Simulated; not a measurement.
# Co2C2N6, a composed functional: a self-consistent calculation at fixed positions

Program: an electronic-structure code (development build), plane waves with its own PAW datasets. The cell is a known structure type with other elements put in, then strained and with its atoms displaced. It was generated, and needn't be a real material.

## Input

Lengths are in Å, energies in eV and positions fractional. Keys for the starting density, mixing and convergence are left out.

```yaml
crystal:
  lattice:
    - [4.68052, 0.02101, 0.066221]
    - [-2.322065, 4.054061, -0.045368]
    - [-2.263313, 1.3292, 5.04241]
  atoms:
    - { symbol: Co, position: [0.016526, 0.015776, 0.004581] }
    - { symbol: Co, position: [0.529869, 0.520364, 0.518575] }
    - { symbol: C, position: [0.262473, 0.755851, 0.744706] }
    - { symbol: C, position: [0.76676, 0.248759, 0.263661] }
    - { symbol: "N", position: [0.528731, 0.744049, 0.741121] }
    - { symbol: "N", position: [0.239085, 0.991715, 0.777441] }
    - { symbol: "N", position: [0.986899, 0.455664, 0.727693] }
    - { symbol: "N", position: [0.464727, 0.20943, 0.259735] }
    - { symbol: "N", position: [0.775403, 0.994938, 0.24037] }
    - { symbol: "N", position: [0.04465, 0.499605, 0.28851] }
kpoints:
  mp_grid: { grid: [3, 3, 2], shift: [0, 0, 0] }
magnetization:
  spin_polarized: false
scf:
  occupations: { method: fermi_dirac, width: 0.0143 }
hamiltonian:
  pseudopotentials: { kind: paw }
  xc: { preset: r2scan0, exx: 0.38 }
basis:
  ecutwfc: 500
```

## Result

The hybrid ran on the mesh above. Its free energy and density were then corrected to a 5×5×4 mesh, by adding the change that an r2SCAN run showed between the two meshes.

- Free energy: -13051.2006 eV per cell, -1305.1201 eV per atom (its zero depends on the PAW datasets)
- Valence electrons: 72
- k-points at the start of the run: 10
- Spin: not polarised

Electrons near each atom are the smooth valence density's integral over a sphere (radii in Å: Co 1.39, C 1.06, N 1.02). The spheres may overlap, only waves up to 11 Å⁻¹ are summed, and the values aren't ionic charges.

| Atom | Electrons |
|---|---|
| Co 1 | 16.65 |
| Co 2 | 16.47 |
| C 3 | 5.72 |
| C 4 | 5.84 |
| N 5 | 5.23 |
| N 6 | 5.27 |
| N 7 | 4.95 |
| N 8 | 5.10 |
| N 9 | 5.17 |
| N 10 | 5.16 |

Long-wave Fourier components of the smooth valence density, as its integral over the cell times exp(-iG·r), in electrons:

| h k l | d, Å | Re | Im |
|---|---|---|---|
| 0 0 1 | 5.078 | -1.42 | 1.45 |
| 1 0 0 | 3.954 | 0.94 | 0.11 |
| 0 1 0 | 3.933 | 1.31 | -0.26 |
| 1 -1 -1 | 3.878 | 1.40 | -1.44 |
| 1 -1 0 | 3.610 | 16.1 | 1.06 |
| 0 1 1 | 3.577 | 17.0 | -5.51 |
| 1 0 -1 | 3.559 | 16.3 | -1.63 |
| 1 0 1 | 2.811 | 30.2 | -6.04 |
| 0 1 -1 | 2.788 | 35.0 | -0.06 |
| 1 -1 -2 | 2.734 | 29.5 | 1.98 |
| 0 0 2 | 2.539 | 2.34 | -1.84 |
| 1 -1 1 | 2.465 | 1.71 | 1.23 |
| 0 1 2 | 2.431 | 0.38 | 2.75 |
| 1 0 -2 | 2.415 | -1.71 | -1.01 |

This state isn't known to be the ground state.
